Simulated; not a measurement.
# RbNbF3, r2SCAN +U with spin-orbit coupling: a self-consistent calculation at fixed positions

Program: an electronic-structure code (development build), plane waves with its own PAW datasets. The cell is a known structure type with other elements put in, at an estimated volume. It was generated, and needn't be a real material.

## Input

Lengths are in Å, energies in eV and positions fractional. Keys for the starting density, mixing and convergence are left out.

```yaml
crystal:
  lattice:
    - [4.14967, 0.0, 0.0]
    - [0.0, 4.14967, 0.0]
    - [0.0, 0.0, 4.466904]
  atoms:
    - { symbol: Rb, position: [0.0, 0.0, 0.0] }
    - { symbol: Nb, position: [0.5, 0.5, 0.5251], spin: 1, spin_axis: [0.13955, -0.75532, 0.64032] }
    - { symbol: F, position: [0.5, 0.5, 0.9509] }
    - { symbol: F, position: [0.5, 0.0, 0.4742] }
    - { symbol: F, position: [0.0, 0.5, 0.4742] }
kpoints:
  mp_grid: { grid: [4, 4, 4], shift: [0.0, 0.0, 0.0] }
magnetization:
  noncollinear: true
  spin_orbit: true
scf:
  occupations: { method: fermi_dirac }
hamiltonian:
  pseudopotentials: { kind: paw_fr }
  xc: r2scan
  hubbard:
    projectors: all-electron-ortho-atomic
    sites: [{ species: Nb, l: d, u_eff: 2.87 }]
basis:
  ecutwfc: 500
```

## Result

- Free energy: -10263.3057 eV per cell, -2052.6611 eV per atom (its zero depends on the PAW datasets)
- Energy extrapolated to zero smearing: -10263.3050 eV per cell
- Valence electrons: 43
- k-points at the start of the run: 64
- Spin: spinor wavefunctions
- Total spin moment of the cell: about (0.4, -2.3, 1.9) μB

Electrons near each atom are the smooth valence density's integral over a sphere (radii in Å: Rb 1.40, Nb 1.40, F 0.96). The spheres may overlap, only waves up to 11 Å⁻¹ are summed, and the values aren't ionic charges. The spin moments are the program's own, under a smooth weight round each atom that overlaps its neighbours', so an atom can show some of a neighbour's spin and they needn't add up to the total.

| Atom | Electrons | Spin moment (x, y, z), μB |
|---|---|---|
| Rb 1 | 7.48 | 0.00, -0.01, 0.01 |
| Nb 2 | 11.87 | 0.25, -1.38, 1.17 |
| F 3 | 6.84 | 0.04, -0.22, 0.19 |
| F 4 | 6.82 | 0.04, -0.24, 0.20 |
| F 5 | 6.82 | 0.04, -0.24, 0.20 |

Eigenvalues of the Hubbard occupation matrices (spin and orbital together):

- Nb 2 4d: 0.07 0.08 0.08 0.15 0.15 0.17 0.17 0.99 0.99 0.99

Long-wave Fourier components of the smooth valence density, as its integral over the cell times exp(-iG·r), in electrons:

| h k l | d, Å | Re | Im |
|---|---|---|---|
| 0 0 1 | 4.467 | -9.75 | 1.35 |
| 0 1 0 | 4.150 | -9.50 | 0.00 |
| 1 0 0 | 4.150 | -9.50 | 0.00 |
| 0 1 1 | 3.040 | 5.86 | -2.81 |
| 0 1 -1 | 3.040 | 5.86 | 2.81 |
| 1 0 1 | 3.040 | 5.86 | -2.81 |
| 1 0 -1 | 3.040 | 5.86 | 2.81 |
| 1 1 0 | 2.934 | 5.34 | 0.00 |
| 1 -1 0 | 2.934 | 5.34 | 0.00 |
| 1 1 1 | 2.453 | 11.9 | 3.93 |
| 1 1 -1 | 2.453 | 11.9 | -3.93 |
| 1 -1 1 | 2.453 | 11.9 | 3.93 |
| 1 -1 -1 | 2.453 | 11.9 | -3.93 |
| 0 0 2 | 2.233 | 19.1 | 4.05 |

This state isn't known to be the ground state.
